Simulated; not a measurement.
# Fe2P2O6, PBE: a self-consistent calculation at fixed positions

Program: an electronic-structure code (development build), plane waves with its own PAW datasets. The cell is a known structure type with other elements put in, at an estimated volume. It was generated, and needn't be a real material.

## Input

Lengths are in Å, energies in eV and positions fractional. Keys for the starting density, mixing and convergence are left out.

```yaml
crystal:
  lattice:
    - [4.64938539, 0.0, 0.0]
    - [-2.32469319, 4.02648719, 0.0]
    - [0.0, -2.68432115, 4.46821841]
  atoms:
    - { symbol: Fe, position: [0.0, 0.0, 0.0], spin: 4.0 }
    - { symbol: Fe, position: [0.5, 0.0, 0.5], spin: 4.0 }
    - { symbol: P, position: [0.25, 0.5, 0.75], spin: 0.0 }
    - { symbol: P, position: [0.75, 0.5, 0.25], spin: 0.0 }
    - { symbol: O, position: [0.5387, 0.5, 0.75], spin: 0.0 }
    - { symbol: O, position: [0.25, 0.7887, 0.75], spin: 0.0 }
    - { symbol: O, position: [0.9613, 0.2113, 0.75], spin: 0.0 }
    - { symbol: O, position: [0.4613, 0.5, 0.25], spin: 0.0 }
    - { symbol: O, position: [0.75, 0.2113, 0.25], spin: 0.0 }
    - { symbol: O, position: [0.0387, 0.7887, 0.25], spin: 0.0 }
kpoints:
  mp_grid: { grid: [5, 5, 4], shift: [0.0, 0.5, 0.0] }
magnetization:
  spin_polarized: true
scf:
  occupations: { method: fermi_dirac }
hamiltonian:
  pseudopotentials: { kind: paw }
  xc: pbe
basis:
  ecutwfc: 420
```

## Result

- Free energy: -13863.1746 eV per cell, -1386.3175 eV per atom (its zero depends on the PAW datasets)
- Energy extrapolated to zero smearing: -13863.0620 eV per cell
- Valence electrons: 78
- k-points at the start of the run: 33
- Spin: collinear
- Total spin moment of the cell: about 6.1 μB

Electrons near each atom are the smooth valence density's integral over a sphere (radii in Å: Fe 1.40, P 1.39, O 0.95). The spheres may overlap, only waves up to 11 Å⁻¹ are summed, and the values aren't ionic charges. The spin moments are the program's own, from other spheres that don't overlap.

| Atom | Electrons | Spin moment, μB |
|---|---|---|
| Fe 1 | 16.34 | 2.70 |
| Fe 2 | 16.34 | 2.70 |
| P 3 | 11.92 | 0.00 |
| P 4 | 11.92 | 0.00 |
| O 5 | 6.21 | 0.04 |
| O 6 | 6.21 | 0.04 |
| O 7 | 6.21 | 0.04 |
| O 8 | 6.21 | 0.04 |
| O 9 | 6.21 | 0.04 |
| O 10 | 6.21 | 0.04 |

Long-wave Fourier components of the smooth valence density, as its integral over the cell times exp(-iG·r), in electrons:

| h k l | d, Å | Re | Im |
|---|---|---|---|
| 1 0 -1 | 3.451 | 15.4 | 0.00 |
| 0 1 0 | 3.451 | 15.4 | 0.00 |
| 1 -1 1 | 3.451 | 15.4 | 0.00 |
| 0 1 -2 | 2.576 | 27.5 | 0.00 |
| 1 0 1 | 2.576 | 27.5 | 0.00 |
| 1 -1 -1 | 2.576 | 27.5 | 0.00 |
| 1 1 -1 | 2.325 | 11.0 | 0.00 |
| 2 -1 0 | 2.325 | 11.0 | 0.00 |
| 1 -2 1 | 2.325 | 11.0 | 0.00 |
| 0 0 2 | 2.234 | -3.97 | 0.00 |
| 2 -1 1 | 2.062 | -15.5 | 0.00 |
| 1 1 0 | 2.062 | 15.5 | 0.00 |
| 1 1 -2 | 2.062 | -15.5 | 0.00 |
| 1 -2 0 | 2.062 | -15.5 | 0.00 |

This state isn't known to be the ground state.
